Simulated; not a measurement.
# S4Co3Ta, a composed functional: a self-consistent calculation at fixed positions

Program: an electronic-structure code (development build), plane waves with its own PAW datasets. The cell is a known structure type with other elements put in, then strained and with its atoms displaced. It was generated, and needn't be a real material.

## Input

Lengths are in Å, energies in eV and positions fractional. Keys for the starting density, mixing and convergence are left out.

```yaml
crystal:
  lattice:
    - [-3.49862, 3.403672, 3.447047]
    - [3.368047, -3.531042, 3.443845]
    - [3.588304, 3.620726, -3.574417]
  atoms:
    - { symbol: S, position: [0.353375, 0.367938, 0.354459] }
    - { symbol: S, position: [0.631694, 0.996214, 0.973653] }
    - { symbol: S, position: [0.966415, 0.996614, 0.63741] }
    - { symbol: S, position: [0.00538, 0.617622, 0.000609] }
    - { symbol: Co, position: [0.9903, 0.519439, 0.51187] }
    - { symbol: Co, position: [0.485675, 0.999329, 0.510164] }
    - { symbol: Co, position: [0.505686, 0.476965, 0.995802] }
    - { symbol: Ta, position: [0.023519, 0.990547, 0.999119] }
kpoints:
  mp_grid: { grid: [4, 4, 4], shift: [0.5, 0.0, 0.0] }
magnetization:
  spin_polarized: false
scf:
  occupations: { method: fermi_dirac }
  lower_state_search: "off"
hamiltonian:
  pseudopotentials: { kind: paw }
  xc: { exchange: rpw86, correlation: lda }
basis:
  ecutwfc: 420
```

## Result

- Free energy: -29363.8148 eV per cell, -3670.4769 eV per atom (its zero depends on the PAW datasets)
- Energy extrapolated to zero smearing: -29363.4690 eV per cell
- Valence electrons: 88
- k-points at the start of the run: 32
- Spin: not polarised

Electrons near each atom are the smooth valence density's integral over a sphere (radii in Å: S 1.32, Co 1.39, Ta 1.40). The spheres may overlap, only waves up to 11 Å⁻¹ are summed, and the values aren't ionic charges.

| Atom | Electrons |
|---|---|
| S 1 | 5.56 |
| S 2 | 5.36 |
| S 3 | 5.48 |
| S 4 | 5.45 |
| Co 5 | 15.88 |
| Co 6 | 15.91 |
| Co 7 | 15.88 |
| Ta 8 | 11.90 |

Long-wave Fourier components of the smooth valence density, as its integral over the cell times exp(-iG·r), in electrons:

| h k l | d, Å | Re | Im |
|---|---|---|---|
| 0 1 -1 | 5.005 | -2.34 | -4.47 |
| 0 0 1 | 5.001 | -1.87 | 3.11 |
| 1 0 -1 | 4.984 | -0.95 | -0.57 |
| 1 -1 0 | 4.879 | -2.93 | -6.98 |
| 1 0 0 | 4.829 | -2.27 | -0.81 |
| 0 1 0 | 4.803 | -2.45 | 0.22 |
| 1 -1 1 | 3.510 | 38.3 | -2.58 |
| 1 -1 -1 | 3.475 | 38.8 | 1.34 |
| 1 1 -1 | 3.442 | 39.6 | 2.32 |
| 0 1 -2 | 2.930 | -7.42 | 6.18 |
| 1 0 -2 | 2.916 | -6.96 | 6.72 |
| 1 1 -2 | 2.907 | -7.01 | 2.46 |
| 1 -2 1 | 2.845 | -6.40 | 5.52 |
| 2 -1 -1 | 2.833 | -7.18 | -4.22 |

This state isn't known to be the ground state.
